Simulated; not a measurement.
# NiAl15P16, PBE: a self-consistent calculation at fixed positions

Program: an electronic-structure code (development build), plane waves with its own PAW datasets. The cell is a crystal's, with a point defect. It was generated, and needn't be a real material.

## Input

Lengths are in Å, energies in eV and positions fractional. Keys for the starting density, mixing and convergence are left out.

```yaml
crystal:
  lattice:
    - [-5.45628496, 5.45628496, 5.45628496]
    - [5.45628496, -5.45628496, 5.45628496]
    - [5.45628496, 5.45628496, -5.45628496]
  atoms:
    - { symbol: Ni, position: [0.0, 0.0, 0.0], spin: 3.0 }
    - { symbol: Al, position: [0.0, 0.25, 0.75] }
    - { symbol: Al, position: [0.0, 0.5, 0.5] }
    - { symbol: Al, position: [0.0, 0.75, 0.25] }
    - { symbol: Al, position: [0.25, 0.0, 0.75] }
    - { symbol: Al, position: [0.25, 0.25, 0.5] }
    - { symbol: Al, position: [0.25, 0.5, 0.25] }
    - { symbol: Al, position: [0.25, 0.75, 0.0] }
    - { symbol: Al, position: [0.5, 0.0, 0.5] }
    - { symbol: Al, position: [0.5, 0.25, 0.25] }
    - { symbol: Al, position: [0.5, 0.5, 0.0] }
    - { symbol: Al, position: [0.5, 0.75, 0.75] }
    - { symbol: Al, position: [0.75, 0.0, 0.25] }
    - { symbol: Al, position: [0.75, 0.25, 0.0] }
    - { symbol: Al, position: [0.75, 0.5, 0.75] }
    - { symbol: Al, position: [0.75, 0.75, 0.5] }
    - { symbol: P, position: [0.248891541, 0.248891541, 0.248891541] }
    - { symbol: P, position: [0.25, 0.5, 0.0] }
    - { symbol: P, position: [0.25, 0.75, 0.75] }
    - { symbol: P, position: [0.25, 0.0, 0.5] }
    - { symbol: P, position: [0.5, 0.25, 0.0] }
    - { symbol: P, position: [0.5, 0.5, 0.75] }
    - { symbol: P, position: [0.5, 0.75, 0.5] }
    - { symbol: P, position: [0.5, 0.0, 0.25] }
    - { symbol: P, position: [0.75, 0.25, 0.75] }
    - { symbol: P, position: [0.75, 0.5, 0.5] }
    - { symbol: P, position: [0.75, 0.75, 0.25] }
    - { symbol: P, position: [0.751108459, 0.0, 0.0] }
    - { symbol: P, position: [0.0, 0.25, 0.5] }
    - { symbol: P, position: [0.0, 0.5, 0.25] }
    - { symbol: P, position: [0.0, 0.751108459, 0.0] }
    - { symbol: P, position: [0.0, 0.0, 0.751108459] }
kpoints:
  mp_grid: { grid: [3, 3, 3], shift: [0.0, 0.0, 0.0] }
magnetization:
  spin_polarized: true
scf:
  occupations: { method: fermi_dirac, width: 0.0346 }
hamiltonian:
  pseudopotentials: { kind: paw }
  xc: pbe
basis:
  ecutwfc: 420
```

## Result

- Free energy: -26010.7231 eV per cell, -812.8351 eV per atom (its zero depends on the PAW datasets)
- Energy extrapolated to zero smearing: -26010.7167 eV per cell
- Valence electrons: 143
- k-points at the start of the run: 4
- Spin: collinear
- Total spin moment of the cell: about 2.9 μB

Electrons near each atom are the smooth valence density's integral over a sphere (radii in Å: Ni 1.38, Al 1.40, P 1.39). The spheres may overlap, only waves up to 11 Å⁻¹ are summed, and the values aren't ionic charges. The spin moments are the program's own, from other spheres that don't overlap.

| Atom | Electrons | Spin moment, μB |
|---|---|---|
| Ni 1 | 17.53 | 1.19 |
| Al 2 | 2.33 | 0.01 |
| Al 3 | 2.35 | 0.01 |
| Al 4 | 2.33 | 0.01 |
| Al 5 | 2.33 | 0.01 |
| Al 6 | 2.33 | 0.01 |
| Al 7 | 2.33 | 0.01 |
| Al 8 | 2.33 | 0.01 |
| Al 9 | 2.35 | 0.01 |
| Al 10 | 2.33 | 0.01 |
| Al 11 | 2.35 | 0.01 |
| Al 12 | 2.33 | 0.01 |
| Al 13 | 2.33 | 0.01 |
| Al 14 | 2.33 | 0.01 |
| Al 15 | 2.33 | 0.01 |
| Al 16 | 2.33 | 0.01 |
| P 17 | 4.69 | 0.13 |
| P 18 | 4.77 | 0.02 |
| P 19 | 4.77 | 0.02 |
| P 20 | 4.77 | 0.02 |
| P 21 | 4.77 | 0.02 |
| P 22 | 4.77 | 0.02 |
| P 23 | 4.77 | 0.02 |
| P 24 | 4.77 | 0.02 |
| P 25 | 4.77 | 0.02 |
| P 26 | 4.77 | 0.02 |
| P 27 | 4.77 | 0.02 |
| P 28 | 4.69 | 0.13 |
| P 29 | 4.77 | 0.02 |
| P 30 | 4.77 | 0.02 |
| P 31 | 4.69 | 0.13 |
| P 32 | 4.69 | 0.13 |

Long-wave Fourier components of the smooth valence density, as its integral over the cell times exp(-iG·r), in electrons:

| h k l | d, Å | Re | Im |
|---|---|---|---|
| 0 0 1 | 7.716 | 14.9 | 0.00 |
| 0 1 0 | 7.716 | 14.9 | 0.00 |
| 0 1 -1 | 7.716 | 14.9 | 0.00 |
| 1 0 0 | 7.716 | 14.9 | 0.00 |
| 1 0 -1 | 7.716 | 14.9 | 0.00 |
| 1 -1 0 | 7.716 | 14.9 | 0.00 |
| 1 1 -1 | 5.456 | 14.6 | 0.00 |
| 1 -1 1 | 5.456 | 14.6 | 0.00 |
| 1 -1 -1 | 5.456 | 14.6 | 0.00 |
| 0 1 1 | 4.455 | 14.3 | -0.08 |
| 0 1 -2 | 4.455 | 14.3 | -0.08 |
| 0 2 -1 | 4.455 | 14.3 | 0.08 |
| 1 0 1 | 4.455 | 14.3 | -0.08 |
| 1 0 -2 | 4.455 | 14.3 | -0.08 |

This state isn't known to be the ground state.
